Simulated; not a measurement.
# Au2UIn, PBE: a self-consistent calculation at fixed positions

Program: an electronic-structure code (development build), plane waves with its own PAW datasets. The cell matches entry 1510434 of the Crystallography Open Database, at 1.039 times its volume per atom.

## Input

Lengths are in Å, energies in eV and positions fractional. Keys for the starting density, mixing and convergence are left out.

```yaml
crystal:
  lattice:
    - [0.0, 3.529048, 3.529048]
    - [3.529048, 0.0, 3.529048]
    - [3.529048, 3.529048, 0.0]
  atoms:
    - { symbol: Au, position: [0.25, 0.25, 0.25] }
    - { symbol: Au, position: [0.75, 0.75, 0.75] }
    - { symbol: U, position: [0.5, 0.5, 0.5] }
    - { symbol: In, position: [0.0, 0.0, 0.0] }
kpoints:
  mp_grid: { grid: [5, 5, 5], shift: [0.0, 0.0, 0.0] }
magnetization:
  spin_polarized: false
scf:
  occupations: { method: fermi_dirac, width: 0.0343 }
  lower_state_search: "off"
hamiltonian:
  pseudopotentials: { kind: paw }
  xc: pbe
basis:
  ecutwfc: 420
```

## Result

- Free energy: -45987.7063 eV per cell, -11496.9266 eV per atom (its zero depends on the PAW datasets)
- Energy extrapolated to zero smearing: -45987.6842 eV per cell
- Valence electrons: 65
- k-points at the start of the run: 10
- Spin: not polarised

Electrons near each atom are the smooth valence density's integral over a sphere (radii in Å: Au 1.40, U 1.40, In 1.40). The spheres may overlap, only waves up to 11 Å⁻¹ are summed, and the values aren't ionic charges.

| Atom | Electrons |
|---|---|
| Au 1 | 17.90 |
| Au 2 | 17.90 |
| U 3 | 10.82 |
| In 4 | 11.45 |

Long-wave Fourier components of the smooth valence density, as the integral over the cell of the density times exp(-iG·r), in electrons:

| h k l | d, Å | Re | Im |
|---|---|---|---|
| 0 0 1 | 4.075 | 1.32 | 0.00 |
| 0 1 0 | 4.075 | 1.32 | 0.00 |
| 1 0 0 | 4.075 | 1.32 | 0.00 |
| 1 1 1 | 4.075 | 1.32 | 0.00 |
| 0 1 1 | 3.529 | -11.1 | 0.00 |
| 1 0 1 | 3.529 | -11.1 | 0.00 |
| 1 1 0 | 3.529 | -11.1 | 0.00 |
| 1 -1 0 | 2.495 | 29.3 | 0.00 |
| 0 1 -1 | 2.495 | 29.3 | 0.00 |
| 1 0 -1 | 2.495 | 29.3 | 0.00 |
| 1 1 2 | 2.495 | 29.3 | 0.00 |
| 1 2 1 | 2.495 | 29.3 | 0.00 |
| 2 1 1 | 2.495 | 29.3 | 0.00 |
| 0 1 2 | 2.128 | 2.65 | 0.00 |

This state isn't known to be the ground state.
